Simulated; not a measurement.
# Ga2Na2P4K4, a composed functional: a self-consistent calculation at fixed positions

Program: an electronic-structure code (development build), plane waves with its own PAW datasets. The cell is strained, with displaced atoms. It was generated, and needn't be a real material.

## Input

Lengths are in Å, energies in eV and positions fractional. Keys for the starting density, mixing and convergence are left out.

```yaml
crystal:
  lattice:
    - [0.037879, 0.03891, 6.601646]
    - [6.579542, -0.007149, 0.039133]
    - [3.262999, 7.252823, -3.237216]
  atoms:
    - { symbol: Ga, position: [0.758283, 0.489583, 0.012053] }
    - { symbol: Ga, position: [0.24286, 0.513417, 0.999853] }
    - { symbol: Na, position: [0.240729, 0.020724, 0.99618] }
    - { symbol: Na, position: [0.723699, 0.98953, 0.991585] }
    - { symbol: P, position: [0.573978, 0.583862, 0.172798] }
    - { symbol: P, position: [0.382133, 0.384956, 0.806874] }
    - { symbol: P, position: [0.900674, 0.794853, 0.823932] }
    - { symbol: P, position: [0.068764, 0.19502, 0.178145] }
    - { symbol: K, position: [0.832644, 0.406972, 0.653068] }
    - { symbol: K, position: [0.201284, 0.578591, 0.345188] }
    - { symbol: K, position: [0.664883, 0.05417, 0.368907] }
    - { symbol: K, position: [0.322244, 0.930481, 0.641118] }
kpoints:
  mp_grid: { grid: [3, 3, 3], shift: [0.5, 0.5, 0.5] }
magnetization:
  spin_polarized: false
scf:
  occupations: { method: fermi_dirac }
  lower_state_search: "off"
hamiltonian:
  pseudopotentials: { kind: paw }
  xc: { exchange: b88, correlation: vwn5 }
basis:
  ecutwfc: 420
```

## Result

- Free energy: -20010.7770 eV per cell, -1667.5648 eV per atom (its zero depends on the PAW datasets)
- Energy extrapolated to zero smearing: -20010.7768 eV per cell
- Valence electrons: 100
- k-points at the start of the run: 14
- Spin: not polarised

Electrons near each atom are the smooth valence density's integral over a sphere (radii in Å: Ga 1.40, Na 1.40, P 1.39, K 1.40). The spheres may overlap, only waves up to 11 Å⁻¹ are summed, and the values aren't ionic charges.

| Atom | Electrons |
|---|---|
| Ga 1 | 12.09 |
| Ga 2 | 12.11 |
| Na 3 | 8.36 |
| Na 4 | 8.35 |
| P 5 | 4.60 |
| P 6 | 4.44 |
| P 7 | 4.52 |
| P 8 | 4.52 |
| K 9 | 7.85 |
| K 10 | 7.86 |
| K 11 | 7.85 |
| K 12 | 7.85 |

Long-wave Fourier components of the smooth valence density, as its integral over the cell times exp(-iG·r), in electrons:

| h k l | d, Å | Re | Im |
|---|---|---|---|
| 0 0 1 | 7.276 | 29.0 | 0.29 |
| 1 0 0 | 6.039 | -0.46 | -1.33 |
| 0 1 0 | 6.000 | -10.2 | -0.85 |
| 0 1 1 | 5.990 | -11.1 | 1.72 |
| 1 0 -1 | 5.984 | 1.95 | -1.07 |
| 1 1 0 | 4.687 | -0.61 | -0.03 |
| 1 -1 -1 | 4.633 | 0.07 | -0.15 |
| 1 1 1 | 3.953 | 6.63 | -2.24 |
| 1 0 1 | 3.931 | 1.39 | 1.31 |
| 1 1 -1 | 3.928 | -9.36 | 1.38 |
| 1 -1 0 | 3.926 | -10.7 | 2.23 |
| 0 1 -1 | 3.908 | -7.90 | -1.81 |
| 0 1 2 | 3.900 | -4.64 | 3.43 |
| 1 -1 -2 | 3.890 | 9.26 | -1.28 |

This state isn't known to be the ground state.
